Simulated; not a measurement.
# Ru2N2, r2SCAN: a self-consistent calculation at fixed positions

Program: an electronic-structure code (development build), plane waves with its own PAW datasets. The cell is a known structure type with other elements put in, at an estimated volume. It was generated, and needn't be a real material.

## Input

Lengths are in Å, energies in eV and positions fractional. Keys for the starting density, mixing and convergence are left out.

```yaml
crystal:
  lattice:
    - [4.39843257, 2.19921629, 2.19921629]
    - [2.19921629, 4.39843257, 2.19921629]
    - [2.19921629, 2.19921629, 4.39843257]
  atoms:
    - { symbol: Ru, position: [0.0, 0.0, 0.0], spin: 5.0 }
    - { symbol: Ru, position: [0.5, 0.5, 0.5], spin: 5.0 }
    - { symbol: "N", position: [0.25, 0.25, 0.25] }
    - { symbol: "N", position: [0.75, 0.75, 0.75] }
kpoints:
  mp_grid: { grid: [7, 7, 7], shift: [0.0, 0.0, 0.0] }
magnetization:
  spin_polarized: true
scf:
  occupations: { method: fermi_dirac }
hamiltonian:
  pseudopotentials: { kind: paw }
  xc: r2scan
basis:
  ecutwfc: 500
```

## Result

- Free energy: -12547.8961 eV per cell, -3136.9740 eV per atom (its zero depends on the PAW datasets)
- Energy extrapolated to zero smearing: -12547.8470 eV per cell
- Valence electrons: 42
- k-points at the start of the run: 44
- Spin: collinear
- Total spin moment of the cell: about 2.5 μB

Electrons near each atom are the smooth valence density's integral over a sphere (radii in Å: Ru 1.40, N 1.02). The spheres may overlap, only waves up to 11 Å⁻¹ are summed, and the values aren't ionic charges. The spin moments are the program's own, from other spheres that don't overlap.

| Atom | Electrons | Spin moment, μB |
|---|---|---|
| Ru 1 | 15.17 | 0.88 |
| Ru 2 | 15.17 | 0.88 |
| N 3 | 4.88 | 0.19 |
| N 4 | 4.88 | 0.19 |

Long-wave Fourier components of the smooth valence density, as its integral over the cell times exp(-iG·r), in electrons:

| h k l | d, Å | Re | Im |
|---|---|---|---|
| 2 2 2 | 2.539 | 10.5 | 0.00 |
| 0 1 1 | 2.539 | 10.5 | 0.00 |
| 1 0 1 | 2.539 | 10.5 | 0.00 |
| 1 1 0 | 2.539 | 10.5 | 0.00 |
| 1 1 2 | 2.199 | 18.2 | 0.00 |
| 1 2 1 | 2.199 | 18.2 | 0.00 |
| 2 1 1 | 2.199 | 18.2 | 0.00 |
| 3 2 3 | 1.555 | 9.17 | 0.00 |
| 2 3 3 | 1.555 | 9.17 | 0.00 |
| 3 3 2 | 1.555 | 9.17 | 0.00 |
| 0 1 -1 | 1.555 | 9.16 | 0.00 |
| 1 0 -1 | 1.555 | 9.16 | 0.00 |
| 1 -1 0 | 1.555 | 9.16 | 0.00 |
| 3 3 4 | 1.326 | 2.86 | 0.00 |

This state isn't known to be the ground state.
